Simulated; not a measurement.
# Si2K2, r2SCAN: a self-consistent calculation at fixed positions

Program: an electronic-structure code (development build), plane waves with its own PAW datasets. The cell is a known structure type with other elements put in, then strained and with its atoms displaced. It was generated, and needn't be a real material.

## Input

Lengths are in Å, energies in eV and positions fractional. Keys for the starting density, mixing and convergence are left out.

```yaml
crystal:
  lattice:
    - [3.981596, 2.365705, -0.013657]
    - [3.968856, -2.344697, -0.024245]
    - [1.158297, -2.369946, -8.135735]
  atoms:
    - { symbol: Si, position: [0.261967, 0.483041, 0.75435] }
    - { symbol: Si, position: [0.769251, 0.493352, 0.252459] }
    - { symbol: K, position: [0.988928, 0.990222, 0.004548] }
    - { symbol: K, position: [0.517159, 0.014765, 0.499522] }
kpoints:
  mp_grid: { grid: [5, 5, 3], shift: [0.5, 0.5, 0.5] }
magnetization:
  spin_polarized: false
scf:
  occupations: { method: fermi_dirac }
  lower_state_search: "off"
hamiltonian:
  pseudopotentials: { kind: paw }
  xc: r2scan
basis:
  ecutwfc: 500
```

## Result

- Free energy: -4358.2534 eV per cell, -1089.5634 eV per atom (its zero depends on the PAW datasets)
- Energy extrapolated to zero smearing: -4358.1554 eV per cell
- Valence electrons: 26
- k-points at the start of the run: 38
- Spin: not polarised

Electrons near each atom are the smooth valence density's integral over a sphere (radii in Å: Si 1.40, K 1.40). The spheres may overlap, only waves up to 11 Å⁻¹ are summed, and the values aren't ionic charges.

| Atom | Electrons |
|---|---|
| Si 1 | 2.70 |
| Si 2 | 2.71 |
| K 3 | 7.86 |
| K 4 | 7.86 |

Long-wave Fourier components of the smooth valence density, as the integral over the cell of the density times exp(-iG·r), in electrons:

| h k l | d, Å | Re | Im |
|---|---|---|---|
| 0 0 1 | 8.125 | 0.04 | -0.26 |
| 0 0 2 | 4.062 | 8.70 | -0.16 |
| 1 0 0 | 3.999 | 0.11 | 1.09 |
| 0 1 1 | 3.986 | 0.12 | 0.77 |
| 1 1 0 | 3.932 | -0.14 | 2.02 |
| 1 0 -1 | 3.867 | 8.59 | 0.19 |
| 0 1 0 | 3.842 | 8.61 | -0.45 |
| 1 1 1 | 3.762 | 8.46 | -0.41 |
| 0 1 2 | 3.363 | 13.6 | -0.37 |
| 1 0 1 | 3.362 | 13.5 | -0.67 |
| 1 1 -1 | 3.352 | 13.4 | -0.24 |
| 1 0 -2 | 3.138 | -0.08 | 1.25 |
| 0 1 -1 | 3.118 | -0.08 | 0.95 |
| 1 1 2 | 3.058 | 0.16 | 1.36 |

This state isn't known to be the ground state.
